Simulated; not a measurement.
# Na2O4Cu2, r2SCAN: a self-consistent calculation at fixed positions

Program: an electronic-structure code (development build), plane waves with its own PAW datasets. The cell matches entry 1529687 of the Crystallography Open Database, at 0.960 times its volume per atom.

## Input

Lengths are in Å, energies in eV and positions fractional. Keys for the starting density, mixing and convergence are left out.

```yaml
crystal:
  lattice:
    - [6.21311857, 1.35531074, -5.17357342]
    - [3.13308932, -1.35531074, 0.0]
    - [0.05306007, 1.35531074, 5.17357342]
  atoms:
    - { symbol: Na, position: [0.0, 0.5, 0.5] }
    - { symbol: Na, position: [0.5, 0.5, 0.0] }
    - { symbol: O, position: [0.27805, 0.3334, 0.05535] }
    - { symbol: O, position: [0.77805, 0.3334, 0.55535] }
    - { symbol: O, position: [0.22195, 0.6666, 0.44465] }
    - { symbol: O, position: [0.72195, 0.6666, 0.94465] }
    - { symbol: Cu, position: [0.0, 0.0, 0.0] }
    - { symbol: Cu, position: [0.5, 0.0, 0.5] }
kpoints:
  mp_grid: { grid: [4, 7, 5], shift: [0.5, 0.5, 0.5] }
magnetization:
  spin_polarized: false
scf:
  occupations: { method: cold, width: 0.0181 }
hamiltonian:
  pseudopotentials: { kind: paw }
  xc: r2scan
basis:
  ecutwfc: 500
```

## Result

- Free energy: -18512.8665 eV per cell, -2314.1083 eV per atom (its zero depends on the PAW datasets)
- Energy extrapolated to zero smearing: -18512.8665 eV per cell
- Valence electrons: 80
- k-points at the start of the run: 70
- Spin: not polarised

Electrons near each atom are the smooth valence density's integral over a sphere (radii in Å: Na 1.40, O 0.95, Cu 1.40). The spheres may overlap, only waves up to 11 Å⁻¹ are summed, and the values aren't ionic charges.

| Atom | Electrons |
|---|---|
| Na 1 | 8.51 |
| Na 2 | 8.51 |
| O 3 | 5.71 |
| O 4 | 5.71 |
| O 5 | 5.71 |
| O 6 | 5.71 |
| Cu 7 | 20.02 |
| Cu 8 | 20.02 |

Long-wave Fourier components of the smooth valence density, as its integral over the cell times exp(-iG·r), in electrons:

| h k l | d, Å | Re | Im |
|---|---|---|---|
| 1 0 -1 | 5.174 | 22.0 | 0.00 |
| 2 1 0 | 3.133 | 29.8 | 0.00 |
| 1 1 1 | 2.692 | 31.7 | 0.00 |
| 3 1 -1 | 2.668 | 52.2 | 0.00 |
| 2 0 -2 | 2.587 | 24.0 | 0.00 |
| 0 1 0 | 2.421 | 6.15 | 0.00 |
| 1 0 1 | 2.421 | 6.15 | 0.00 |
| 1 1 -1 | 2.417 | 23.6 | 0.00 |
| 2 0 0 | 2.417 | 23.6 | 0.00 |
| 0 0 2 | 2.022 | 43.3 | 0.00 |
| 1 -1 -1 | 2.022 | 43.3 | 0.00 |
| 2 1 -2 | 2.014 | 14.3 | 0.00 |
| 3 0 -1 | 2.014 | 14.3 | 0.00 |
| 0 1 2 | 2.005 | 0.76 | 0.00 |

This state isn't known to be the ground state.
